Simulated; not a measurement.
# NaBe2H6, PBE: a self-consistent calculation at fixed positions

Program: an electronic-structure code (development build), plane waves with its own PAW datasets. The cell is a crystal's, with a point defect. It was generated, and needn't be a real material.

## Input

Lengths are in Å, energies in eV and positions fractional. Keys for the starting density, mixing and convergence are left out.

```yaml
crystal:
  lattice:
    - [3.314194, -0.02556, -3.395229]
    - [-0.043595, 3.200248, -0.018035]
    - [3.205877, -0.06163, 3.286912]
  atoms:
    - { symbol: Na, position: [0.008356, 0.491446, 0.4746] }
    - { symbol: Be, position: [0.005395, 0.005827, 0.005042] }
    - { symbol: Be, position: [0.488245, 0.017645, 0.503034] }
    - { symbol: H, position: [0.242094, 0.009215, 0.758892] }
    - { symbol: H, position: [0.762244, 0.998011, 0.224527] }
    - { symbol: H, position: [0.231107, 0.00539, 0.255407] }
    - { symbol: H, position: [0.75391, 0.018323, 0.759901] }
    - { symbol: H, position: [0.968987, 0.476438, 0.991245] }
    - { symbol: H, position: [0.499552, 0.485718, 0.457328] }
kpoints:
  mp_grid: { grid: [4, 6, 4], shift: [0.0, 0.0, 0.5] }
magnetization:
  spin_polarized: false
scf:
  occupations: { method: fermi_dirac }
  lower_state_search: "off"
hamiltonian:
  pseudopotentials: { kind: paw }
  xc: pbe
basis:
  ecutwfc: 420
```

## Result

- Free energy: -1765.4629 eV per cell, -196.1625 eV per atom (its zero depends on the PAW datasets)
- Energy extrapolated to zero smearing: -1765.4358 eV per cell
- Valence electrons: 19
- k-points at the start of the run: 48
- Spin: not polarised

Electrons near each atom are the smooth valence density's integral over a sphere (radii in Å: Na 1.40, Be 1.31, H 0.66). The spheres may overlap, only waves up to 11 Å⁻¹ are summed, and the values aren't ionic charges.

| Atom | Electrons |
|---|---|
| Na 1 | 8.50 |
| Be 2 | 2.31 |
| Be 3 | 1.98 |
| H 4 | 0.66 |
| H 5 | 0.65 |
| H 6 | 0.69 |
| H 7 | 0.64 |
| H 8 | 0.67 |
| H 9 | 0.67 |

Long-wave Fourier components of the smooth valence density, as its integral over the cell times exp(-iG·r), in electrons:

| h k l | d, Å | Re | Im |
|---|---|---|---|
| 1 0 0 | 4.743 | 7.94 | -0.36 |
| 0 0 1 | 4.589 | -7.26 | -1.42 |
| 1 0 -1 | 3.340 | -3.94 | 1.71 |
| 1 0 1 | 3.258 | -4.13 | -0.33 |
| 0 1 0 | 3.199 | -4.13 | -0.82 |
| 1 -1 0 | 2.667 | -6.02 | 0.51 |
| 0 1 -1 | 2.659 | 6.34 | -0.79 |
| 1 1 0 | 2.638 | -5.98 | -0.20 |
| 0 1 1 | 2.591 | 6.30 | 1.42 |
| 2 0 0 | 2.372 | 5.17 | -0.45 |
| 1 1 -1 | 2.324 | 5.07 | -0.90 |
| 1 -1 1 | 2.314 | 5.07 | 0.22 |
| 1 -1 -1 | 2.297 | 4.90 | -0.99 |
| 0 0 2 | 2.294 | 4.75 | 2.11 |

This state isn't known to be the ground state.
